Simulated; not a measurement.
# Be2Pd6, revPBE: a self-consistent calculation at fixed positions

Program: an electronic-structure code (development build), plane waves with its own PAW datasets. The cell is a slab in vacuum. It was generated, and needn't be a real material.

## Input

Lengths are in Å, energies in eV and positions fractional. Keys for the starting density, mixing and convergence are left out.

```yaml
crystal:
  lattice:
    - [3.8112, 0.0, 0.0]
    - [-0.146272, -3.549363, 0.0]
    - [0.0, 0.0, 23.09803453]
  atoms:
    - { symbol: Be, position: [0.58648, 0.309196, 0.44977695] }
    - { symbol: Be, position: [0.170438, 0.808442, 0.63200332] }
    - { symbol: Pd, position: [0.608768, 0.774934, 0.37748042] }
    - { symbol: Pd, position: [0.249306, 0.473972, 0.54449392] }
    - { symbol: Pd, position: [0.108662, 0.347214, 0.36799668] }
    - { symbol: Pd, position: [0.70906, 0.924994, 0.54187112] }
    - { symbol: Pd, position: [0.137111, 0.966486, 0.4628724] }
    - { symbol: Pd, position: [0.60908, 0.390794, 0.6256041] }
kpoints:
  mp_grid: { grid: [5, 5, 1], shift: [0.0, 0.5, 0.0] }
magnetization:
  spin_polarized: false
scf:
  occupations: { method: fermi_dirac }
  lower_state_search: "off"
hamiltonian:
  pseudopotentials: { kind: paw }
  xc: revpbe
efield:
  axis: 3
  dipole_correction: true
  amplitude: -0.22
basis:
  ecutwfc: 420
```

## Result

- Free energy: -42053.9931 eV per cell, -5256.7491 eV per atom (its zero depends on the PAW datasets)
- Energy extrapolated to zero smearing: -42053.9018 eV per cell
- Valence electrons: 112
- k-points at the start of the run: 13
- Spin: not polarised

Electrons near each atom are the smooth valence density's integral over a sphere (radii in Å: Be 1.31, Pd 1.40). The spheres may overlap, only waves up to 11 Å⁻¹ are summed, and the values aren't ionic charges.

| Atom | Electrons |
|---|---|
| Be 1 | 2.14 |
| Be 2 | 1.64 |
| Pd 3 | 17.42 |
| Pd 4 | 17.72 |
| Pd 5 | 17.36 |
| Pd 6 | 17.63 |
| Pd 7 | 17.58 |
| Pd 8 | 17.40 |

Long-wave Fourier components of the smooth valence density, as its integral over the cell times exp(-iG·r), in electrons:

| h k l | d, Å | Re | Im |
|---|---|---|---|
| 0 0 1 | 23.098 | -92.4 | -6.62 |
| 0 0 2 | 11.549 | 45.6 | 6.44 |
| 0 0 3 | 7.699 | 1.05 | 2.33 |
| 0 0 4 | 5.774 | -24.0 | -15.2 |
| 0 0 5 | 4.620 | 18.1 | 24.6 |
| 0 0 6 | 3.850 | 3.08 | -25.2 |
| 1 0 0 | 3.808 | -5.52 | -2.49 |
| 1 0 1 | 3.757 | -4.76 | -6.23 |
| 1 0 -1 | 3.757 | 10.8 | 14.3 |
| 1 0 2 | 3.616 | 14.4 | 7.20 |
| 1 0 -2 | 3.616 | -8.22 | -22.8 |
| 0 1 0 | 3.549 | -4.06 | 0.40 |
| 0 1 1 | 3.508 | 5.39 | -8.56 |
| 0 1 -1 | 3.508 | -6.32 | 4.00 |

This state isn't known to be the ground state.
